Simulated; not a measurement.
# K2Au2F12, PBE: a self-consistent calculation at fixed positions

Program: an electronic-structure code (development build), plane waves with its own PAW datasets. The cell is strained, with displaced atoms. It was generated, and needn't be a real material.

## Input

Lengths are in Å, energies in eV and positions fractional. Keys for the starting density, mixing and convergence are left out.

```yaml
crystal:
  lattice:
    - [3.708115, 6.397853, 0.01659]
    - [-3.702404, 2.135552, 2.411029]
    - [3.683582, -2.105991, 4.766894]
  atoms:
    - { symbol: K, position: [0.995047, 0.484238, 0.506125] }
    - { symbol: K, position: [0.470006, 0.468732, 0.996297] }
    - { symbol: Au, position: [0.997915, 0.027363, 0.014865] }
    - { symbol: Au, position: [0.503274, 0.011725, 0.517064] }
    - { symbol: F, position: [0.174732, 0.293951, 0.144603] }
    - { symbol: F, position: [0.669075, 0.240058, 0.616236] }
    - { symbol: F, position: [0.324057, 0.261429, 0.640339] }
    - { symbol: F, position: [0.812048, 0.257144, 0.11442] }
    - { symbol: F, position: [0.997572, 0.931768, 0.246047] }
    - { symbol: F, position: [0.49044, 0.909436, 0.777466] }
    - { symbol: F, position: [0.170809, 0.747488, 0.887836] }
    - { symbol: F, position: [0.677547, 0.703588, 0.380006] }
    - { symbol: F, position: [0.3358, 0.715958, 0.38087] }
    - { symbol: F, position: [0.831122, 0.71633, 0.882055] }
    - { symbol: F, position: [0.018522, 0.048371, 0.67874] }
    - { symbol: F, position: [0.518497, 0.078486, 0.243436] }
kpoints:
  mp_grid: { grid: [3, 4, 3], shift: [0.5, 0.0, 0.0] }
magnetization:
  spin_polarized: false
scf:
  occupations: { method: fermi_dirac }
  lower_state_search: "off"
hamiltonian:
  pseudopotentials: { kind: paw }
  xc: pbe
basis:
  ecutwfc: 420
```

## Result

- Free energy: -39061.2439 eV per cell, -2441.3277 eV per atom (its zero depends on the PAW datasets)
- Energy extrapolated to zero smearing: -39061.2437 eV per cell
- Valence electrons: 140
- k-points at the start of the run: 19
- Spin: not polarised

Electrons near each atom are the smooth valence density's integral over a sphere (radii in Å: K 1.40, Au 1.40, F 0.96). The spheres may overlap, only waves up to 11 Å⁻¹ are summed, and the values aren't ionic charges.

| Atom | Electrons |
|---|---|
| K 1 | 7.85 |
| K 2 | 7.85 |
| Au 3 | 19.37 |
| Au 4 | 19.43 |
| F 5 | 6.68 |
| F 6 | 6.90 |
| F 7 | 6.71 |
| F 8 | 6.76 |
| F 9 | 6.97 |
| F 10 | 6.74 |
| F 11 | 6.68 |
| F 12 | 6.62 |
| F 13 | 6.68 |
| F 14 | 6.62 |
| F 15 | 6.62 |
| F 16 | 6.73 |

Long-wave Fourier components of the smooth valence density, as the integral over the cell of the density times exp(-iG·r), in electrons:

| h k l | d, Å | Re | Im |
|---|---|---|---|
| 1 0 0 | 7.395 | -0.46 | -0.66 |
| 0 0 1 | 6.237 | -1.17 | -0.32 |
| 0 1 0 | 4.796 | 32.4 | -4.65 |
| 1 0 1 | 4.780 | 31.1 | -4.47 |
| 1 0 -1 | 4.754 | 26.9 | 2.06 |
| 0 1 -1 | 4.264 | 0.45 | -1.99 |
| 1 1 0 | 4.024 | 0.88 | 1.97 |
| 1 -1 0 | 4.023 | -0.02 | 1.19 |
| 1 -1 1 | 3.699 | 39.1 | -1.77 |
| 2 0 0 | 3.697 | 33.9 | 0.22 |
| 1 1 -1 | 3.688 | 35.7 | 5.18 |
| 0 1 1 | 3.463 | -3.01 | 1.85 |
| 2 0 1 | 3.188 | -3.82 | 4.22 |
| 2 0 -1 | 3.173 | -0.44 | 2.65 |

This state isn't known to be the ground state.
